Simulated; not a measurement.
# Mg6In2, r2SCAN: a self-consistent calculation at fixed positions

Program: an electronic-structure code (development build), plane waves with its own PAW datasets. The cell is a known structure type with other elements put in, at an estimated volume. It was generated, and needn't be a real material.

## Input

Lengths are in Å, energies in eV and positions fractional. Keys for the starting density, mixing and convergence are left out.

```yaml
crystal:
  lattice:
    - [2.454553, 4.251408, 0.0]
    - [-2.454553, 4.251408, 0.0]
    - [0.0, 0.0, 8.711948]
  atoms:
    - { symbol: Mg, position: [0.3333, 0.3334, 0.56] }
    - { symbol: Mg, position: [0.6666, 0.6667, 0.06] }
    - { symbol: Mg, position: [0.3333, 0.3334, 0.94] }
    - { symbol: Mg, position: [0.6667, 0.6667, 0.44] }
    - { symbol: In, position: [0.3333, 0.3334, 0.25] }
    - { symbol: In, position: [0.6666, 0.6667, 0.75] }
    - { symbol: Mg, position: [0.0, 0.0, 0.25] }
    - { symbol: Mg, position: [0.0, 0.0, 0.75] }
kpoints:
  mp_grid: { grid: [4, 4, 2], shift: [0.0, 0.0, 0.0] }
magnetization:
  spin_polarized: false
scf:
  occupations: { method: fermi_dirac, width: 0.0177 }
  lower_state_search: "off"
hamiltonian:
  pseudopotentials: { kind: paw }
  xc: r2scan
basis:
  ecutwfc: 500
```

## Result

- Free energy: -22781.5780 eV per cell, -2847.6973 eV per atom (its zero depends on the PAW datasets)
- Energy extrapolated to zero smearing: -22781.5694 eV per cell
- Valence electrons: 86
- k-points at the start of the run: 20
- Spin: not polarised

Electrons near each atom are the smooth valence density's integral over a sphere (radii in Å: Mg 1.40, In 1.40). The spheres may overlap, only waves up to 11 Å⁻¹ are summed, and the values aren't ionic charges.

| Atom | Electrons |
|---|---|
| Mg 1 | 8.89 |
| Mg 2 | 8.89 |
| Mg 3 | 8.89 |
| Mg 4 | 8.89 |
| In 5 | 11.66 |
| In 6 | 11.66 |
| Mg 7 | 8.89 |
| Mg 8 | 8.89 |

Long-wave Fourier components of the smooth valence density, as the integral over the cell of the density times exp(-iG·r), in electrons:

| h k l | d, Å | Re | Im |
|---|---|---|---|
| 0 0 2 | 4.356 | -12.3 | 0.00 |
| 0 1 0 | 4.251 | -9.73 | 0.01 |
| 1 0 0 | 4.251 | -9.72 | -0.01 |
| 1 1 0 | 4.251 | -9.72 | 0.00 |
| 0 1 1 | 3.821 | -5.87 | 0.00 |
| 0 1 -1 | 3.821 | 5.87 | 0.00 |
| 1 0 1 | 3.821 | -5.88 | -0.01 |
| 1 0 -1 | 3.821 | 5.87 | 0.00 |
| 1 1 1 | 3.821 | 5.88 | 0.00 |
| 1 1 -1 | 3.821 | -5.87 | 0.00 |
| 0 1 2 | 3.042 | -16.9 | 0.00 |
| 0 1 -2 | 3.042 | -16.9 | 0.00 |
| 1 0 2 | 3.042 | -16.9 | 0.00 |
| 1 0 -2 | 3.042 | -16.9 | 0.00 |

This state isn't known to be the ground state.
